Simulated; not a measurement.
# Se4Co4, a composed functional: a self-consistent calculation at fixed positions

Program: an electronic-structure code (development build), plane waves with its own PAW datasets. The cell is strained, with displaced atoms. It was generated, and needn't be a real material.

## Input

Lengths are in Å, energies in eV and positions fractional. Keys for the starting density, mixing and convergence are left out.

```yaml
crystal:
  lattice:
    - [5.288219, 3.168935, -0.101993]
    - [-1.707705, 3.073611, -0.004233]
    - [1.720042, 3.073714, 5.1616]
  atoms:
    - { symbol: Se, position: [0.043437, 0.361295, 0.273356], spin: 0.0 }
    - { symbol: Se, position: [0.547866, 0.867229, 0.254016], spin: 0.0 }
    - { symbol: Se, position: [0.463108, 0.093501, 0.75589], spin: 0.0 }
    - { symbol: Se, position: [0.963996, 0.616573, 0.748595], spin: 0.0 }
    - { symbol: Co, position: [0.99252, 0.986192, 0.008258], spin: 3.0 }
    - { symbol: Co, position: [0.476664, 0.467672, 0.014558], spin: 3.0 }
    - { symbol: Co, position: [0.258515, 0.215796, 0.506732], spin: 3.0 }
    - { symbol: Co, position: [0.734189, 0.748135, 0.529922], spin: 3.0 }
kpoints:
  mp_grid: { grid: [4, 5, 4], shift: [0.5, 0.0, 0.5] }
magnetization:
  spin_polarized: true
scf:
  occupations: { method: fermi_dirac }
hamiltonian:
  pseudopotentials: { kind: paw }
  xc: { exchange: { slater: 0.11, rpbe: 0.89 }, correlation: pbe }
basis:
  ecutwfc: 420
```

## Result

- Free energy: -42325.0791 eV per cell, -5290.6349 eV per atom (its zero depends on the PAW datasets)
- Energy extrapolated to zero smearing: -42324.9588 eV per cell
- Valence electrons: 132
- k-points at the start of the run: 40
- Spin: collinear, with every site's spin moment under 0.01 μB

Electrons near each atom are the smooth valence density's integral over a sphere (radii in Å: Se 1.40, Co 1.39). The spheres may overlap, only waves up to 11 Å⁻¹ are summed, and the values aren't ionic charges.

| Atom | Electrons |
|---|---|
| Se 1 | 15.30 |
| Se 2 | 15.32 |
| Se 3 | 15.43 |
| Se 4 | 15.30 |
| Co 5 | 16.94 |
| Co 6 | 17.10 |
| Co 7 | 17.13 |
| Co 8 | 17.16 |

Long-wave Fourier components of the smooth valence density, as the integral over the cell of the density times exp(-iG·r), in electrons:

| h k l | d, Å | Re | Im |
|---|---|---|---|
| 1 0 0 | 5.380 | -2.06 | -1.28 |
| 1 0 1 | 5.229 | -1.62 | -0.57 |
| 0 0 1 | 5.213 | -1.78 | 1.45 |
| 0 1 0 | 3.332 | 4.25 | -0.19 |
| 0 1 1 | 3.329 | -4.77 | 0.38 |
| 1 1 1 | 3.096 | 31.0 | 4.56 |
| 2 0 1 | 3.080 | 27.8 | 3.87 |
| 1 0 -1 | 3.070 | 1.93 | -1.04 |
| 1 -1 0 | 3.010 | 27.3 | -0.53 |
| 1 0 2 | 2.985 | 2.93 | 0.56 |
| 2 0 0 | 2.690 | 34.6 | 1.48 |
| 1 1 0 | 2.683 | -35.7 | 0.05 |
| 1 1 2 | 2.641 | 36.3 | 3.33 |
| 1 -1 -1 | 2.623 | -31.9 | 2.45 |

This state isn't known to be the ground state.
